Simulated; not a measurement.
# SbO6EuBa2, a composed functional: a self-consistent calculation at fixed positions

Program: an electronic-structure code (development build), plane waves with its own PAW datasets. The cell is strained, with displaced atoms. It was generated, and needn't be a real material.

## Input

Lengths are in Å, energies in eV and positions fractional. Keys for the starting density, mixing and convergence are left out.

```yaml
crystal:
  lattice:
    - [0.005991, 4.105191, 4.189729]
    - [4.128562, 0.003616, 4.192104]
    - [4.093418, 4.072422, 0.038761]
  atoms:
    - { symbol: Sb, position: [0.073917, 0.912984, 0.020665] }
    - { symbol: O, position: [0.848079, 0.189154, 0.208361] }
    - { symbol: O, position: [0.248127, 0.769703, 0.251918] }
    - { symbol: O, position: [0.222384, 0.758952, 0.761862] }
    - { symbol: O, position: [0.728551, 0.198297, 0.791242] }
    - { symbol: O, position: [0.18868, 0.214523, 0.776248] }
    - { symbol: O, position: [0.785761, 0.779306, 0.222072] }
    - { symbol: Eu, position: [0.517453, 0.530599, 0.484277] }
    - { symbol: Ba, position: [0.283407, 0.212327, 0.263127] }
    - { symbol: Ba, position: [0.794394, 0.696469, 0.759429] }
kpoints:
  mp_grid: { grid: [4, 4, 4], shift: [0.0, 0.5, 0.5] }
magnetization:
  spin_polarized: false
scf:
  occupations: { method: fermi_dirac }
  lower_state_search: "off"
hamiltonian:
  pseudopotentials: { kind: paw }
  xc: { exchange: { pbe: 0.13, rpbe: 0.87 }, correlation: vwn5 }
basis:
  ecutwfc: 420
```

## Result

- Free energy: -30902.2161 eV per cell, -3090.2216 eV per atom (its zero depends on the PAW datasets)
- Energy extrapolated to zero smearing: -30902.0022 eV per cell
- Valence electrons: 88
- k-points at the start of the run: 32
- Spin: not polarised

Electrons near each atom are the smooth valence density's integral over a sphere (radii in Å: Sb 1.40, O 0.95, Eu 1.40, Ba 1.40). The spheres may overlap, only waves up to 11 Å⁻¹ are summed, and the values aren't ionic charges.

| Atom | Electrons |
|---|---|
| Sb 1 | 15.57 |
| O 2 | 5.81 |
| O 3 | 6.07 |
| O 4 | 6.00 |
| O 5 | 5.71 |
| O 6 | 5.87 |
| O 7 | 5.93 |
| Eu 8 | 15.25 |
| Ba 9 | 7.47 |
| Ba 10 | 7.46 |

Long-wave Fourier components of the smooth valence density, as its integral over the cell times exp(-iG·r), in electrons:

| h k l | d, Å | Re | Im |
|---|---|---|---|
| 1 1 1 | 4.777 | 0.77 | 2.35 |
| 0 1 0 | 4.772 | 3.53 | 8.62 |
| 1 0 0 | 4.769 | 4.51 | -4.33 |
| 0 0 1 | 4.718 | 3.30 | -2.68 |
| 1 1 0 | 4.171 | 22.7 | -3.00 |
| 0 1 1 | 4.108 | 23.0 | -1.74 |
| 1 0 1 | 4.087 | 20.9 | -2.55 |
| 1 2 1 | 2.942 | 14.6 | 0.52 |
| 2 1 1 | 2.932 | 15.2 | -12.8 |
| 1 0 -1 | 2.912 | 17.1 | -2.26 |
| 1 -1 0 | 2.908 | 12.7 | -6.23 |
| 0 1 -1 | 2.906 | 14.0 | 3.43 |
| 1 1 2 | 2.887 | 15.1 | -2.39 |
| 2 2 1 | 2.518 | -10.6 | 2.23 |

A later search on this cell and these settings reached a state 12 meV per atom lower, so the state above isn't the ground state.
